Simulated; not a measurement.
# Tl4Al2F10, a composed functional: a self-consistent calculation at fixed positions

Program: an electronic-structure code (development build), plane waves with its own PAW datasets. The cell is a slab in vacuum. It was generated, and needn't be a real material.

## Input

Lengths are in Å, energies in eV and positions fractional. Keys for the starting density, mixing and convergence are left out.

```yaml
crystal:
  lattice:
    - [7.712744, 0.0, 0.0]
    - [-0.435733, -6.676027, 0.0]
    - [0.0, 0.0, 21.61774685]
  atoms:
    - { symbol: Tl, position: [0.983155, 0.287539, 0.60680454] }
    - { symbol: Tl, position: [0.494396, 0.088323, 0.60443165] }
    - { symbol: Tl, position: [0.003823, 0.583771, 0.4935067] }
    - { symbol: Tl, position: [0.502816, 0.544489, 0.43425403] }
    - { symbol: Al, position: [0.748121, 0.098741, 0.45892002] }
    - { symbol: Al, position: [0.227057, 0.068228, 0.45861677] }
    - { symbol: F, position: [0.749212, 0.894256, 0.52713909] }
    - { symbol: F, position: [0.252029, 0.233674, 0.39319546] }
    - { symbol: F, position: [0.753806, 0.252794, 0.39392618] }
    - { symbol: F, position: [0.233517, 0.893347, 0.53163986] }
    - { symbol: F, position: [0.973304, 0.1099, 0.4718261] }
    - { symbol: F, position: [0.50347, 0.031442, 0.44425954] }
    - { symbol: F, position: [0.728071, 0.299393, 0.5250883] }
    - { symbol: F, position: [0.185588, 0.830348, 0.41385239] }
    - { symbol: F, position: [0.28465, 0.260775, 0.51305428] }
    - { symbol: F, position: [0.77123, 0.853888, 0.41020398] }
kpoints:
  mp_grid: { grid: [3, 3, 1], shift: [0.0, 0.5, 0.0] }
magnetization:
  spin_polarized: false
scf:
  occupations: { method: fermi_dirac }
  lower_state_search: "off"
hamiltonian:
  pseudopotentials: { kind: paw }
  xc: { exchange: { slater: 0.28, pbe: 0.72 }, correlation: lyp }
efield:
  axis: 3
  dipole_correction: true
basis:
  ecutwfc: 420
```

## Result

- Free energy: -54369.1201 eV per cell, -3398.0700 eV per atom (its zero depends on the PAW datasets)
- Energy extrapolated to zero smearing: -54369.1095 eV per cell
- Valence electrons: 128
- k-points at the start of the run: 5
- Spin: not polarised

Electrons near each atom are the smooth valence density's integral over a sphere (radii in Å: Tl 1.40, Al 1.40, F 0.96). The spheres may overlap, only waves up to 11 Å⁻¹ are summed, and the values aren't ionic charges.

| Atom | Electrons |
|---|---|
| Tl 1 | 11.07 |
| Tl 2 | 11.04 |
| Tl 3 | 11.04 |
| Tl 4 | 11.04 |
| Al 5 | 3.78 |
| Al 6 | 3.44 |
| F 7 | 6.64 |
| F 8 | 6.68 |
| F 9 | 6.70 |
| F 10 | 6.66 |
| F 11 | 6.77 |
| F 12 | 6.69 |
| F 13 | 6.67 |
| F 14 | 6.65 |
| F 15 | 6.71 |
| F 16 | 6.64 |

Long-wave Fourier components of the smooth valence density, as its integral over the cell times exp(-iG·r), in electrons:

| h k l | d, Å | Re | Im |
|---|---|---|---|
| 0 0 1 | 21.618 | -114 | -7.16 |
| 0 0 2 | 10.809 | 78.1 | 13.5 |
| 1 0 0 | 7.696 | 2.07 | 2.74 |
| 1 0 1 | 7.251 | -2.74 | 0.80 |
| 1 0 -1 | 7.251 | -2.49 | -5.46 |
| 0 0 3 | 7.206 | -35.0 | -17.5 |
| 0 1 0 | 6.676 | 18.0 | -22.4 |
| 0 1 1 | 6.379 | -8.07 | 19.5 |
| 0 1 -1 | 6.379 | -22.8 | 15.6 |
| 1 0 2 | 6.269 | 4.43 | -4.21 |
| 1 0 -2 | 6.269 | 4.02 | 6.78 |
| 0 1 2 | 5.680 | -2.94 | -8.60 |
| 0 1 -2 | 5.680 | 20.4 | -2.70 |
| 0 0 4 | 5.404 | 0.43 | 17.0 |

This state isn't known to be the ground state.
